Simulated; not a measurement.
# TiS2Li, r2SCAN: a self-consistent calculation at fixed positions

Program: an electronic-structure code (development build), plane waves with its own PAW datasets. The cell is strained, with displaced atoms. It was generated, and needn't be a real material.

## Input

Lengths are in Å, energies in eV and positions fractional. Keys for the starting density, mixing and convergence are left out.

```yaml
crystal:
  lattice:
    - [3.42334, 0.015149, -0.010057]
    - [-1.69855, 3.013889, 0.030351]
    - [-0.016818, 0.048896, 5.73403]
  atoms:
    - { symbol: Ti, position: [0.932431, 0.969419, 0.979503] }
    - { symbol: S, position: [0.362168, 0.693462, 0.302554] }
    - { symbol: S, position: [0.698381, 0.338635, 0.73044] }
    - { symbol: Li, position: [0.00272, 0.988693, 0.490161] }
kpoints:
  mp_grid: { grid: [6, 6, 3], shift: [0.5, 0.5, 0.5] }
magnetization:
  spin_polarized: false
scf:
  occupations: { method: fermi_dirac }
  lower_state_search: "off"
hamiltonian:
  pseudopotentials: { kind: paw }
  xc: r2scan
basis:
  ecutwfc: 500
```

## Result

- Free energy: -4526.3198 eV per cell, -1131.5799 eV per atom (its zero depends on the PAW datasets)
- Energy extrapolated to zero smearing: -4526.2744 eV per cell
- Valence electrons: 27
- k-points at the start of the run: 54
- Spin: not polarised

Electrons near each atom are the smooth valence density's integral over a sphere (radii in Å: Ti 1.40, S 1.32, Li 1.40). The spheres may overlap, only waves up to 11 Å⁻¹ are summed, and the values aren't ionic charges.

| Atom | Electrons |
|---|---|
| Ti 1 | 10.87 |
| S 2 | 5.43 |
| S 3 | 5.56 |
| Li 4 | 3.59 |

Long-wave Fourier components of the smooth valence density, as the integral over the cell of the density times exp(-iG·r), in electrons:

| h k l | d, Å | Re | Im |
|---|---|---|---|
| 0 0 1 | 5.733 | 5.36 | 1.32 |
| 0 1 0 | 3.021 | 6.69 | 1.78 |
| 1 0 0 | 2.990 | 5.89 | 3.47 |
| 1 -1 0 | 2.967 | 5.90 | 1.77 |
| 0 0 2 | 2.867 | 4.12 | 3.01 |
| 0 1 1 | 2.692 | 8.61 | 1.00 |
| 1 0 1 | 2.654 | 0.81 | 4.33 |
| 0 1 -1 | 2.654 | 1.47 | 0.39 |
| 1 -1 -1 | 2.650 | 1.90 | 0.92 |
| 1 0 -1 | 2.647 | 8.43 | 1.69 |
| 1 -1 1 | 2.621 | 7.93 | 1.61 |
| 0 1 2 | 2.097 | 6.15 | 2.53 |
| 1 -1 -2 | 2.076 | 8.12 | -0.23 |
| 1 0 2 | 2.072 | 6.76 | 2.74 |

This state isn't known to be the ground state.
